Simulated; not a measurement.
# Pd8Cu4Er4, PBEsol: a self-consistent calculation at fixed positions

Program: an electronic-structure code (development build), plane waves with its own PAW datasets. The cell is a known structure type with other elements put in, at an estimated volume. It was generated, and needn't be a real material.

## Input

Lengths are in Å, energies in eV and positions fractional. Keys for the starting density, mixing and convergence are left out.

```yaml
crystal:
  lattice:
    - [6.003144, 0.0, 0.0]
    - [0.0, 6.663133, 0.0]
    - [-0.816321, 0.0, 6.307701]
  atoms:
    - { symbol: Pd, position: [0.0969, 0.3898, 0.2794] }
    - { symbol: Pd, position: [0.9031, 0.8898, 0.2206] }
    - { symbol: Pd, position: [0.9031, 0.6102, 0.7206] }
    - { symbol: Pd, position: [0.0969, 0.1102, 0.7794] }
    - { symbol: Pd, position: [0.5819, 0.2743, 0.9996] }
    - { symbol: Pd, position: [0.4181, 0.7743, 0.5004] }
    - { symbol: Pd, position: [0.4181, 0.7257, 0.0004] }
    - { symbol: Pd, position: [0.5819, 0.2257, 0.4996] }
    - { symbol: Cu, position: [0.0733, 0.6615, 0.0512] }
    - { symbol: Cu, position: [0.9267, 0.1615, 0.4488] }
    - { symbol: Cu, position: [0.9267, 0.3385, 0.9488] }
    - { symbol: Cu, position: [0.0733, 0.8385, 0.5512] }
    - { symbol: Er, position: [0.30732, 0.04872, 0.19902] }
    - { symbol: Er, position: [0.69268, 0.54872, 0.30098] }
    - { symbol: Er, position: [0.69268, 0.95128, 0.80098] }
    - { symbol: Er, position: [0.30732, 0.45128, 0.69902] }
kpoints:
  mp_grid: { grid: [3, 3, 3], shift: [0.5, 0.0, 0.5] }
magnetization:
  spin_polarized: false
scf:
  occupations: { method: fermi_dirac }
  lower_state_search: "off"
hamiltonian:
  pseudopotentials: { kind: paw }
  xc: pbesol
basis:
  ecutwfc: 420
```

## Result

- Free energy: -129494.8308 eV per cell, -8093.4269 eV per atom (its zero depends on the PAW datasets)
- Energy extrapolated to zero smearing: -129493.6831 eV per cell
- Valence electrons: 308
- k-points at the start of the run: 10
- Spin: not polarised

Electrons near each atom are the smooth valence density's integral over a sphere (radii in Å: Pd 1.40, Cu 1.40, Er 1.40). The spheres may overlap, only waves up to 11 Å⁻¹ are summed, and the values aren't ionic charges.

| Atom | Electrons |
|---|---|
| Pd 1 | 17.70 |
| Pd 2 | 17.70 |
| Pd 3 | 17.70 |
| Pd 4 | 17.70 |
| Pd 5 | 17.59 |
| Pd 6 | 17.59 |
| Pd 7 | 17.59 |
| Pd 8 | 17.59 |
| Cu 9 | 19.58 |
| Cu 10 | 19.58 |
| Cu 11 | 19.58 |
| Cu 12 | 19.58 |
| Er 13 | 20.41 |
| Er 14 | 20.41 |
| Er 15 | 20.41 |
| Er 16 | 20.41 |

Long-wave Fourier components of the smooth valence density, as its integral over the cell times exp(-iG·r), in electrons:

| h k l | d, Å | Re | Im |
|---|---|---|---|
| 1 0 0 | 5.954 | 32.6 | 0.00 |
| 0 1 1 | 4.581 | -12.7 | 0.00 |
| 0 1 -1 | 4.581 | -12.7 | 0.00 |
| 1 1 0 | 4.439 | 12.2 | 0.00 |
| 1 -1 0 | 4.439 | -12.2 | 0.00 |
| 1 1 -1 | 3.806 | 5.90 | 0.00 |
| 1 -1 -1 | 3.806 | 5.90 | 0.00 |
| 1 1 1 | 3.477 | -48.5 | 0.00 |
| 1 -1 1 | 3.477 | -48.5 | 0.00 |
| 0 2 0 | 3.332 | -15.0 | 0.00 |
| 0 0 2 | 3.154 | 2.67 | 0.00 |
| 2 0 0 | 2.977 | 31.5 | 0.00 |
| 1 0 -2 | 2.948 | 20.7 | 0.00 |
| 0 2 1 | 2.946 | -3.43 | 0.00 |

This state isn't known to be the ground state.
